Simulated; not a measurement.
# In2Co3S2, LDA: a self-consistent calculation at fixed positions

Program: an electronic-structure code (development build), plane waves with its own PAW datasets. The cell is a crystal's, with a point defect. It was generated, and needn't be a real material.

## Input

Lengths are in Å, energies in eV and positions fractional. Keys for the starting density, mixing and convergence are left out.

```yaml
crystal:
  lattice:
    - [0.022221, -3.144877, 4.304736]
    - [2.6342, -1.643853, -4.272283]
    - [3.010431, 1.629478, 4.290248]
  atoms:
    - { symbol: In, position: [0.995397, 0.998336, 0.015357] }
    - { symbol: Co, position: [0.0275, 0.501008, 0.517628] }
    - { symbol: Co, position: [0.516137, 0.991232, 0.498584] }
    - { symbol: S, position: [0.982738, 0.001089, 0.517342] }
    - { symbol: S, position: [0.763355, 0.282682, 0.836629] }
    - { symbol: Co, position: [0.226766, 0.754662, 0.176364] }
    - { symbol: In, position: [0.485614, 0.498811, 0.542346] }
kpoints:
  mp_grid: { grid: [4, 4, 4], shift: [0.5, 0.0, 0.5] }
magnetization:
  spin_polarized: false
scf:
  occupations: { method: gaussian, width: 0.0239 }
  lower_state_search: "off"
hamiltonian:
  pseudopotentials: { kind: paw }
  xc: lda
total_charge: -1
basis:
  ecutwfc: 420
```

## Result

- Free energy: -27826.0144 eV per cell, -3975.1449 eV per atom (its zero depends on the PAW datasets)
- Energy extrapolated to zero smearing: -27826.0131 eV per cell
- Valence electrons: 90
- k-points at the start of the run: 32
- Spin: not polarised

Electrons near each atom are the smooth valence density's integral over a sphere (radii in Å: In 1.40, Co 1.39, S 1.32). The spheres may overlap, only waves up to 11 Å⁻¹ are summed, and the values aren't ionic charges.

| Atom | Electrons |
|---|---|
| In 1 | 11.57 |
| Co 2 | 17.11 |
| Co 3 | 16.88 |
| S 4 | 6.03 |
| S 5 | 5.77 |
| Co 6 | 16.98 |
| In 7 | 11.66 |

Long-wave Fourier components of the smooth valence density, as its integral over the cell times exp(-iG·r), in electrons:

| h k l | d, Å | Re | Im |
|---|---|---|---|
| 0 0 1 | 4.651 | -24.7 | -6.13 |
| 1 0 0 | 4.475 | 6.38 | -11.7 |
| 0 1 0 | 4.452 | 3.60 | 11.6 |
| 1 -1 1 | 4.289 | 14.4 | 2.95 |
| 1 0 1 | 3.892 | 0.54 | -5.46 |
| 1 -1 0 | 3.852 | -23.6 | 2.95 |
| 0 1 -1 | 3.847 | -1.57 | 9.31 |
| 0 1 1 | 2.819 | 24.5 | -0.92 |
| 1 0 -1 | 2.814 | 25.1 | -0.41 |
| 1 1 0 | 2.738 | 6.15 | 4.68 |
| 1 -1 2 | 2.734 | -1.05 | 10.7 |
| 2 -1 1 | 2.663 | 20.6 | 3.97 |
| 1 -2 1 | 2.639 | 22.4 | 5.82 |
| 1 -1 -1 | 2.405 | 16.6 | -13.5 |

This state isn't known to be the ground state.
